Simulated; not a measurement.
# Ni2Y2Bi4, a composed functional: a self-consistent calculation at fixed positions

Program: an electronic-structure code (development build), plane waves with its own PAW datasets. The cell is a known structure type with other elements put in, then strained and with its atoms displaced. It was generated, and needn't be a real material.

## Input

Lengths are in Å, energies in eV and positions fractional. Keys for the starting density, mixing and convergence are left out.

```yaml
crystal:
  lattice:
    - [4.686102, 0.05429, -0.030278]
    - [2.277503, -5.507961, 0.007302]
    - [0.051221, 0.031444, -7.883879]
  atoms:
    - { symbol: Ni, position: [0.780382, 0.421191, 0.755176] }
    - { symbol: Ni, position: [0.200582, 0.567867, 0.242166] }
    - { symbol: "Y", position: [0.045765, 0.849362, 0.770571] }
    - { symbol: "Y", position: [0.932429, 0.135518, 0.246031] }
    - { symbol: Bi, position: [0.359886, 0.308341, 0.945757] }
    - { symbol: Bi, position: [0.625436, 0.725454, 0.452141] }
    - { symbol: Bi, position: [0.637705, 0.713916, 0.050995] }
    - { symbol: Bi, position: [0.328807, 0.302933, 0.545158] }
kpoints:
  mp_grid: { grid: [4, 3, 3], shift: [0.5, 0.5, 0.5] }
magnetization:
  spin_polarized: false
scf:
  occupations: { method: fermi_dirac }
  lower_state_search: "off"
hamiltonian:
  pseudopotentials: { kind: paw }
  xc: { exchange: { b88: 0.54, rpw86: 0.46 }, correlation: pbesol }
basis:
  ecutwfc: 420
```

## Result

- Free energy: -69393.3771 eV per cell, -8674.1721 eV per atom (its zero depends on the PAW datasets)
- Energy extrapolated to zero smearing: -69393.2581 eV per cell
- Valence electrons: 118
- k-points at the start of the run: 18
- Spin: not polarised

Electrons near each atom are the smooth valence density's integral over a sphere (radii in Å: Ni 1.38, Y 1.40, Bi 1.40). The spheres may overlap, only waves up to 11 Å⁻¹ are summed, and the values aren't ionic charges.

| Atom | Electrons |
|---|---|
| Ni 1 | 17.44 |
| Ni 2 | 17.45 |
| Y 3 | 8.78 |
| Y 4 | 8.76 |
| Bi 5 | 12.94 |
| Bi 6 | 12.88 |
| Bi 7 | 12.92 |
| Bi 8 | 12.88 |

Long-wave Fourier components of the smooth valence density, as its integral over the cell times exp(-iG·r), in electrons:

| h k l | d, Å | Re | Im |
|---|---|---|---|
| 0 0 1 | 7.883 | 2.58 | -0.02 |
| 0 1 0 | 5.534 | -32.0 | 0.51 |
| 0 1 -1 | 4.546 | -16.8 | 1.99 |
| 0 1 1 | 4.513 | 13.8 | -0.35 |
| 1 0 0 | 4.351 | -5.11 | -0.54 |
| 1 1 0 | 4.279 | -6.40 | 2.04 |
| 0 0 2 | 3.942 | -10.9 | 1.52 |
| 1 0 1 | 3.834 | -14.7 | 0.42 |
| 1 0 -1 | 3.785 | 15.7 | 2.01 |
| 1 1 1 | 3.774 | 15.8 | 3.95 |
| 1 1 -1 | 3.747 | -10.1 | -0.13 |
| 0 1 -2 | 3.222 | 10.6 | 0.23 |
| 0 1 2 | 3.199 | 11.7 | 2.40 |
| 1 0 2 | 2.943 | -32.6 | -2.67 |

This state isn't known to be the ground state.
